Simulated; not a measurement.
# B3SiEu, r2SCAN: a self-consistent calculation at fixed positions

Program: an electronic-structure code (development build), plane waves with its own PAW datasets. The cell is a known structure type with other elements put in, at an estimated volume. It was generated, and needn't be a real material.

## Input

Lengths are in Å, energies in eV and positions fractional. Keys for the starting density, mixing and convergence are left out.

```yaml
crystal:
  lattice:
    - [3.80991, 0.0, 0.0]
    - [0.0, 3.80991, 0.0]
    - [0.0, 0.0, 3.80991]
  atoms:
    - { symbol: B, position: [0.5, 0.0, 0.0] }
    - { symbol: B, position: [0.0, 0.5, 0.0] }
    - { symbol: B, position: [0.0, 0.0, 0.5] }
    - { symbol: Si, position: [0.0, 0.0, 0.0] }
    - { symbol: Eu, position: [0.5, 0.5, 0.5] }
kpoints:
  mp_grid: { grid: [5, 5, 5], shift: [0.5, 0.5, 0.5] }
magnetization:
  spin_polarized: false
scf:
  occupations: { method: fermi_dirac, width: 0.0132 }
hamiltonian:
  pseudopotentials: { kind: paw }
  xc: r2scan
basis:
  ecutwfc: 500
```

## Result

- Free energy: -9877.6541 eV per cell, -1975.5308 eV per atom (its zero depends on the PAW datasets)
- Energy extrapolated to zero smearing: -9877.6534 eV per cell
- Valence electrons: 30
- k-points at the start of the run: 63 (the crystal's symmetry wasn't imposed)
- Spin: not polarised

Electrons near each atom are the smooth valence density's integral over a sphere (radii in Å: B 1.15, Si 1.40, Eu 1.40). The spheres may overlap, only waves up to 11 Å⁻¹ are summed, and the values aren't ionic charges.

| Atom | Electrons |
|---|---|
| B 1 | 2.98 |
| B 2 | 2.98 |
| B 3 | 2.97 |
| Si 4 | 5.15 |
| Eu 5 | 14.95 |

Long-wave Fourier components of the smooth valence density, as its integral over the cell times exp(-iG·r), in electrons:

| h k l | d, Å | Re | Im |
|---|---|---|---|
| 0 0 1 | 3.810 | -7.83 | 0.00 |
| 0 1 0 | 3.810 | -7.83 | 0.00 |
| 1 0 0 | 3.810 | -7.84 | 0.00 |
| 0 1 1 | 2.694 | 8.23 | 0.00 |
| 0 1 -1 | 2.694 | 8.24 | 0.00 |
| 1 0 1 | 2.694 | 8.24 | 0.00 |
| 1 0 -1 | 2.694 | 8.24 | 0.00 |
| 1 1 0 | 2.694 | 8.22 | 0.00 |
| 1 -1 0 | 2.694 | 8.22 | 0.00 |
| 1 1 1 | 2.200 | -8.50 | 0.00 |
| 1 1 -1 | 2.200 | -8.51 | 0.00 |
| 1 -1 1 | 2.200 | -8.51 | 0.00 |
| 1 -1 -1 | 2.200 | -8.50 | 0.00 |
| 0 0 2 | 1.905 | 6.37 | 0.00 |

This state isn't known to be the ground state.
